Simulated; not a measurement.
# Ni3Se2, PBE: a self-consistent calculation at fixed positions

Program: an electronic-structure code (development build), plane waves with its own PAW datasets. The cell is strained, with displaced atoms. It was generated, and needn't be a real material.

## Input

Lengths are in Å, energies in eV and positions fractional. Keys for the starting density, mixing and convergence are left out.

```yaml
crystal:
  lattice:
    - [4.306331, -0.002741, -0.004731]
    - [-0.034306, 4.314117, 0.005072]
    - [-0.036275, -0.026799, 4.305862]
  atoms:
    - { symbol: Ni, position: [0.990243, 0.245516, 0.750525] }
    - { symbol: Ni, position: [0.753125, 0.002489, 0.266779] }
    - { symbol: Ni, position: [0.254757, 0.741966, 0.000509] }
    - { symbol: Se, position: [0.266183, 0.268708, 0.259485] }
    - { symbol: Se, position: [0.731127, 0.750795, 0.738124] }
kpoints:
  mp_grid: { grid: [4, 4, 4], shift: [0.5, 0.5, 0.5] }
magnetization:
  spin_polarized: false
scf:
  occupations: { method: fermi_dirac }
  lower_state_search: "off"
hamiltonian:
  pseudopotentials: { kind: paw }
  xc: pbe
basis:
  ecutwfc: 420
```

## Result

- Free energy: -28458.4824 eV per cell, -5691.6965 eV per atom (its zero depends on the PAW datasets)
- Energy extrapolated to zero smearing: -28458.4342 eV per cell
- Valence electrons: 86
- k-points at the start of the run: 32
- Spin: not polarised

Electrons near each atom are the smooth valence density's integral over a sphere (radii in Å: Ni 1.38, Se 1.40). The spheres may overlap, only waves up to 11 Å⁻¹ are summed, and the values aren't ionic charges.

| Atom | Electrons |
|---|---|
| Ni 1 | 17.73 |
| Ni 2 | 17.78 |
| Ni 3 | 17.75 |
| Se 4 | 15.23 |
| Se 5 | 15.27 |

Long-wave Fourier components of the smooth valence density, as its integral over the cell times exp(-iG·r), in electrons:

| h k l | d, Å | Re | Im |
|---|---|---|---|
| 0 1 0 | 4.314 | 13.7 | -0.17 |
| 1 0 0 | 4.306 | 12.5 | 0.93 |
| 0 0 1 | 4.306 | 12.2 | 0.02 |
| 1 -1 0 | 3.061 | 7.73 | 30.1 |
| 1 0 -1 | 3.059 | 8.71 | -28.6 |
| 0 1 -1 | 3.055 | 6.13 | 25.4 |
| 0 1 1 | 3.040 | -10.3 | 1.60 |
| 1 1 0 | 3.035 | -6.09 | 1.46 |
| 1 0 1 | 3.030 | -9.13 | -2.07 |
| 1 -1 -1 | 2.499 | -12.4 | 0.13 |
| 1 1 -1 | 2.493 | -14.1 | -1.61 |
| 1 -1 1 | 2.491 | -14.6 | -0.84 |
| 1 1 1 | 2.469 | 40.8 | -0.65 |
| 0 2 0 | 2.157 | -27.5 | -0.10 |

This state isn't known to be the ground state.
